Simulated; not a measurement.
# Co4P4, r2SCAN with spin-orbit coupling: a self-consistent calculation at fixed positions

Program: an electronic-structure code (development build), plane waves with its own PAW datasets. The cell is a known structure type with other elements put in, at an estimated volume. It was generated, and needn't be a real material.

## Input

Lengths are in Å, energies in eV and positions fractional. Keys for the starting density, mixing and convergence are left out.

```yaml
crystal:
  lattice:
    - [5.778096, 0.0, 0.0]
    - [0.0, 5.136194, 0.0]
    - [0.0, 0.0, 3.098938]
  atoms:
    - { symbol: Co, position: [0.2, 0.005, 0.25], spin: 3, spin_axis: [0.0, 0.0, 1.0] }
    - { symbol: Co, position: [0.8, 0.995, 0.75], spin: -3, spin_axis: [0.0, 0.0, 1.0] }
    - { symbol: Co, position: [0.7, 0.495, 0.75], spin: 3, spin_axis: [0.0, 0.0, 1.0] }
    - { symbol: Co, position: [0.3, 0.505, 0.25], spin: -3, spin_axis: [0.0, 0.0, 1.0] }
    - { symbol: P, position: [0.57, 0.19, 0.25] }
    - { symbol: P, position: [0.43, 0.81, 0.75] }
    - { symbol: P, position: [0.07, 0.31, 0.75] }
    - { symbol: P, position: [0.93, 0.69, 0.25] }
kpoints:
  mp_grid: { grid: [3, 4, 6], shift: [0.0, 0.0, 0.5] }
magnetization:
  noncollinear: true
  spin_orbit: true
scf:
  occupations: { method: fermi_dirac, width: 0.0369 }
hamiltonian:
  pseudopotentials: { kind: paw_fr }
  xc: r2scan
total_charge: 2
basis:
  ecutwfc: 500
```

## Result

- Free energy: -23591.9945 eV per cell, -2948.9993 eV per atom (its zero depends on the PAW datasets)
- Energy extrapolated to zero smearing: -23591.9865 eV per cell
- Valence electrons: 86
- k-points at the start of the run: 24
- Spin: spinor wavefunctions, with every site's spin moment under 0.01 μB

Electrons near each atom are the smooth valence density's integral over a sphere (radii in Å: Co 1.39, P 1.39). The spheres may overlap, only waves up to 11 Å⁻¹ are summed, and the values aren't ionic charges.

| Atom | Electrons |
|---|---|
| Co 1 | 17.24 |
| Co 2 | 17.24 |
| Co 3 | 17.24 |
| Co 4 | 17.24 |
| P 5 | 4.82 |
| P 6 | 4.82 |
| P 7 | 4.82 |
| P 8 | 4.82 |

Long-wave Fourier components of the smooth valence density, as its integral over the cell times exp(-iG·r), in electrons:

| h k l | d, Å | Re | Im |
|---|---|---|---|
| 1 1 0 | 3.839 | 13.8 | 0.00 |
| 1 -1 0 | 3.839 | 13.8 | 0.00 |
| 2 0 0 | 2.889 | -36.1 | 0.00 |
| 1 0 1 | 2.731 | -43.2 | 0.00 |
| 1 0 -1 | 2.731 | 43.2 | 0.00 |
| 0 2 0 | 2.568 | 42.7 | 0.00 |
| 2 1 0 | 2.518 | -3.78 | 0.00 |
| 2 -1 0 | 2.518 | 3.78 | 0.00 |
| 1 1 1 | 2.411 | 2.59 | 0.00 |
| 1 1 -1 | 2.411 | -2.59 | 0.00 |
| 1 -1 1 | 2.411 | -2.59 | 0.00 |
| 1 -1 -1 | 2.411 | 2.59 | 0.00 |
| 1 2 0 | 2.347 | -1.59 | 0.00 |
| 1 -2 0 | 2.347 | 1.59 | 0.00 |

This state isn't known to be the ground state.
